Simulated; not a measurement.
# CoSe6Rb2K, PBE: a self-consistent calculation at fixed positions

Program: an electronic-structure code (development build), plane waves with its own PAW datasets. The cell is a known structure type with other elements put in, at an estimated volume. It was generated, and needn't be a real material.

## Input

Lengths are in Å, energies in eV and positions fractional. Keys for the starting density, mixing and convergence are left out.

```yaml
crystal:
  lattice:
    - [0.0, 5.017526, 5.017526]
    - [5.017526, 0.0, 5.017526]
    - [5.017526, 5.017526, 0.0]
  atoms:
    - { symbol: Co, position: [0.0, 0.0, 0.0] }
    - { symbol: Se, position: [0.7843, 0.2157, 0.2157] }
    - { symbol: Se, position: [0.2157, 0.7843, 0.2157] }
    - { symbol: Se, position: [0.2157, 0.7843, 0.7843] }
    - { symbol: Se, position: [0.7843, 0.2157, 0.7843] }
    - { symbol: Se, position: [0.2157, 0.2157, 0.7843] }
    - { symbol: Se, position: [0.7843, 0.7843, 0.2157] }
    - { symbol: Rb, position: [0.25, 0.25, 0.25] }
    - { symbol: Rb, position: [0.75, 0.75, 0.75] }
    - { symbol: K, position: [0.5, 0.5, 0.5] }
kpoints:
  mp_grid: { grid: [3, 3, 3], shift: [0.0, 0.0, 0.0] }
magnetization:
  spin_polarized: false
scf:
  occupations: { method: fermi_dirac, width: 0.0221 }
  lower_state_search: "off"
hamiltonian:
  pseudopotentials: { kind: paw }
  xc: pbe
basis:
  ecutwfc: 420
```

## Result

- Free energy: -46014.1281 eV per cell, -4601.4128 eV per atom (its zero depends on the PAW datasets)
- Energy extrapolated to zero smearing: -46014.1078 eV per cell
- Valence electrons: 140
- k-points at the start of the run: 4
- Spin: not polarised

Electrons near each atom are the smooth valence density's integral over a sphere (radii in Å: Co 1.39, Se 1.40, Rb 1.40, K 1.40). The spheres may overlap, only waves up to 11 Å⁻¹ are summed, and the values aren't ionic charges.

| Atom | Electrons |
|---|---|
| Co 1 | 18.30 |
| Se 2 | 15.03 |
| Se 3 | 15.03 |
| Se 4 | 15.03 |
| Se 5 | 15.03 |
| Se 6 | 15.03 |
| Se 7 | 15.03 |
| Rb 8 | 7.45 |
| Rb 9 | 7.45 |
| K 10 | 8.04 |

Long-wave Fourier components of the smooth valence density, as its integral over the cell times exp(-iG·r), in electrons:

| h k l | d, Å | Re | Im |
|---|---|---|---|
| 0 0 1 | 5.794 | 26.3 | 0.00 |
| 0 1 0 | 5.794 | 26.3 | 0.00 |
| 1 0 0 | 5.794 | 26.3 | 0.00 |
| 1 1 1 | 5.794 | 26.3 | 0.00 |
| 0 1 1 | 5.018 | 38.9 | 0.00 |
| 1 0 1 | 5.018 | 38.9 | 0.00 |
| 1 1 0 | 5.018 | 38.9 | 0.00 |
| 0 1 -1 | 3.548 | 9.77 | 0.00 |
| 1 0 -1 | 3.548 | 9.77 | 0.00 |
| 1 1 2 | 3.548 | 9.77 | 0.00 |
| 1 2 1 | 3.548 | 9.77 | 0.00 |
| 1 -1 0 | 3.548 | 9.77 | 0.00 |
| 2 1 1 | 3.548 | 9.77 | 0.00 |
| 0 1 2 | 3.026 | 3.81 | 0.00 |

This state isn't known to be the ground state.
